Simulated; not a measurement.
# Nd2Ni2Mg10, a composed functional: a self-consistent calculation at fixed positions

Program: an electronic-structure code (development build), plane waves with its own PAW datasets. The cell is a slab in vacuum. It was generated, and needn't be a real material.

## Input

Lengths are in Å, energies in eV and positions fractional. Keys for the starting density, mixing and convergence are left out.

```yaml
crystal:
  lattice:
    - [5.497306, 0.0, 0.0]
    - [-0.232648, 13.807765, 0.0]
    - [0.0, 0.0, 20.92473236]
  atoms:
    - { symbol: Nd, position: [0.934949, 0.756567, 0.48227491] }
    - { symbol: Nd, position: [0.291145, 0.265785, 0.44763883] }
    - { symbol: Ni, position: [0.475795, 0.750628, 0.41988732] }
    - { symbol: Ni, position: [0.77319, 0.252498, 0.51163662] }
    - { symbol: Mg, position: [0.392612, 0.881097, 0.55199081] }
    - { symbol: Mg, position: [0.11094, 0.36173, 0.58189734] }
    - { symbol: Mg, position: [0.066929, 0.181821, 0.58424204] }
    - { symbol: Mg, position: [0.460608, 0.659145, 0.53645916] }
    - { symbol: Mg, position: [0.61436, 0.937294, 0.40621786] }
    - { symbol: Mg, position: [0.653168, 0.434884, 0.53605003] }
    - { symbol: Mg, position: [0.562263, 0.088612, 0.53999663] }
    - { symbol: Mg, position: [0.836866, 0.587867, 0.59378214] }
    - { symbol: Mg, position: [0.105767, 0.020455, 0.46844138] }
    - { symbol: Mg, position: [0.094485, 0.500799, 0.46698417] }
kpoints:
  mp_grid: { grid: [4, 2, 1], shift: [0.5, 0.5, 0.0] }
magnetization:
  spin_polarized: false
scf:
  occupations: { method: fermi_dirac }
  lower_state_search: "off"
hamiltonian:
  pseudopotentials: { kind: paw }
  xc: { exchange: pbe, correlation: lyp }
efield:
  axis: 3
  dipole_correction: true
  amplitude: -0.053
basis:
  ecutwfc: 420
```

## Result

- Free energy: -45565.6076 eV per cell, -3254.6863 eV per atom (its zero depends on the PAW datasets)
- Energy extrapolated to zero smearing: -45564.8910 eV per cell
- Valence electrons: 164
- k-points at the start of the run: 4
- Spin: not polarised

Electrons near each atom are the smooth valence density's integral over a sphere (radii in Å: Nd 1.40, Ni 1.38, Mg 1.40). The spheres may overlap, only waves up to 11 Å⁻¹ are summed, and the values aren't ionic charges.

| Atom | Electrons |
|---|---|
| Nd 1 | 11.51 |
| Nd 2 | 11.50 |
| Ni 3 | 17.26 |
| Ni 4 | 17.45 |
| Mg 5 | 8.82 |
| Mg 6 | 8.95 |
| Mg 7 | 9.01 |
| Mg 8 | 8.96 |
| Mg 9 | 8.80 |
| Mg 10 | 8.96 |
| Mg 11 | 8.90 |
| Mg 12 | 8.94 |
| Mg 13 | 8.82 |
| Mg 14 | 8.82 |

Long-wave Fourier components of the smooth valence density, as its integral over the cell times exp(-iG·r), in electrons:

| h k l | d, Å | Re | Im |
|---|---|---|---|
| 0 0 1 | 20.925 | -151 | 2.76 |
| 0 1 0 | 13.808 | -1.40 | -2.71 |
| 0 1 1 | 11.525 | 13.8 | -5.15 |
| 0 1 -1 | 11.525 | -11.0 | 12.9 |
| 0 0 2 | 10.462 | 118 | -4.95 |
| 0 1 2 | 8.339 | -22.5 | 7.54 |
| 0 1 -2 | 8.339 | 19.5 | -21.4 |
| 0 0 3 | 6.975 | -73.3 | 6.36 |
| 0 2 0 | 6.904 | -29.1 | 1.19 |
| 0 2 1 | 6.556 | 34.2 | 3.94 |
| 0 2 -1 | 6.556 | 20.3 | -5.81 |
| 0 1 3 | 6.226 | 25.2 | -3.78 |
| 0 1 -3 | 6.226 | -21.9 | 25.1 |
| 0 2 2 | 5.762 | -33.4 | -8.27 |

This state isn't known to be the ground state.
